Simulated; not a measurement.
# Cr2O2Br2, PBE with spin-orbit coupling: a self-consistent calculation at fixed positions

Program: an electronic-structure code (development build), plane waves with its own PAW datasets. The cell is strained, with displaced atoms. It was generated, and needn't be a real material.

## Input

Lengths are in Å, energies in eV and positions fractional. Keys for the starting density, mixing and convergence are left out.

```yaml
crystal:
  lattice:
    - [3.740589, 0.04464, -0.096557]
    - [0.037348, 3.36219, 0.096496]
    - [-0.20896, 0.249601, 8.146753]
  atoms:
    - { symbol: Cr, position: [0.258116, 0.290865, 0.084447], spin: 3, spin_axis: [-0.02563, 0.03061, 0.9992] }
    - { symbol: Cr, position: [0.739903, 0.719206, 0.882502], spin: -3, spin_axis: [-0.02563, 0.03061, 0.9992] }
    - { symbol: O, position: [0.219694, 0.760423, 0.970075] }
    - { symbol: O, position: [0.763864, 0.264433, 0.027069] }
    - { symbol: Br, position: [0.238534, 0.748724, 0.316559] }
    - { symbol: Br, position: [0.73266, 0.248551, 0.678851] }
kpoints:
  mp_grid: { grid: [5, 5, 3], shift: [0.5, 0.5, 0.0] }
magnetization:
  noncollinear: true
  spin_orbit: true
scf:
  occupations: { method: fermi_dirac, width: 0.0694 }
hamiltonian:
  pseudopotentials: { kind: paw_fr }
  xc: pbe
basis:
  ecutwfc: 420
```

## Result

- Free energy: -13459.9257 eV per cell, -2243.3209 eV per atom (its zero depends on the PAW datasets)
- Energy extrapolated to zero smearing: -13459.9243 eV per cell
- Valence electrons: 54
- k-points at the start of the run: 75
- Spin: spinor wavefunctions
- Total spin moment of the cell: about (0.0, 0.0, 0.0) μB

Electrons near each atom are the smooth valence density's integral over a sphere (radii in Å: Cr 1.40, O 0.95, Br 1.40). The spheres may overlap, only waves up to 11 Å⁻¹ are summed, and the values aren't ionic charges. The spin moments are the program's own, under a smooth weight round each atom that overlaps its neighbours', so an atom can show some of a neighbour's spin and they needn't add up to the total.

| Atom | Electrons | Spin moment (x, y, z), μB |
|---|---|---|
| Cr 1 | 14.27 | -0.06, 0.06, 2.44 |
| Cr 2 | 14.03 | 0.07, -0.09, -2.44 |
| O 3 | 5.82 | 0.00, 0.00, 0.10 |
| O 4 | 5.80 | 0.00, 0.00, 0.09 |
| Br 5 | 6.12 | 0.00, 0.00, 0.01 |
| Br 6 | 6.23 | 0.00, 0.00, -0.06 |

Long-wave Fourier components of the smooth valence density, as its integral over the cell times exp(-iG·r), in electrons:

| h k l | d, Å | Re | Im |
|---|---|---|---|
| 0 0 1 | 8.128 | 27.0 | 2.15 |
| 0 0 2 | 4.064 | 10.2 | 1.40 |
| 1 0 0 | 3.736 | 0.06 | 0.09 |
| 1 0 -1 | 3.464 | 17.1 | -0.57 |
| 0 1 0 | 3.357 | -4.59 | 0.14 |
| 1 0 1 | 3.329 | -15.6 | -1.81 |
| 0 1 1 | 3.171 | -10.6 | -0.81 |
| 0 1 -1 | 3.039 | 3.51 | -1.13 |
| 1 0 -2 | 2.825 | 10.9 | -3.67 |
| 0 0 3 | 2.709 | 6.18 | -1.36 |
| 1 0 2 | 2.681 | -9.12 | -2.92 |
| 0 1 2 | 2.668 | -23.3 | -2.96 |
| 1 1 0 | 2.529 | -4.22 | 0.59 |
| 0 1 -2 | 2.515 | 19.3 | -3.69 |

This state isn't known to be the ground state.
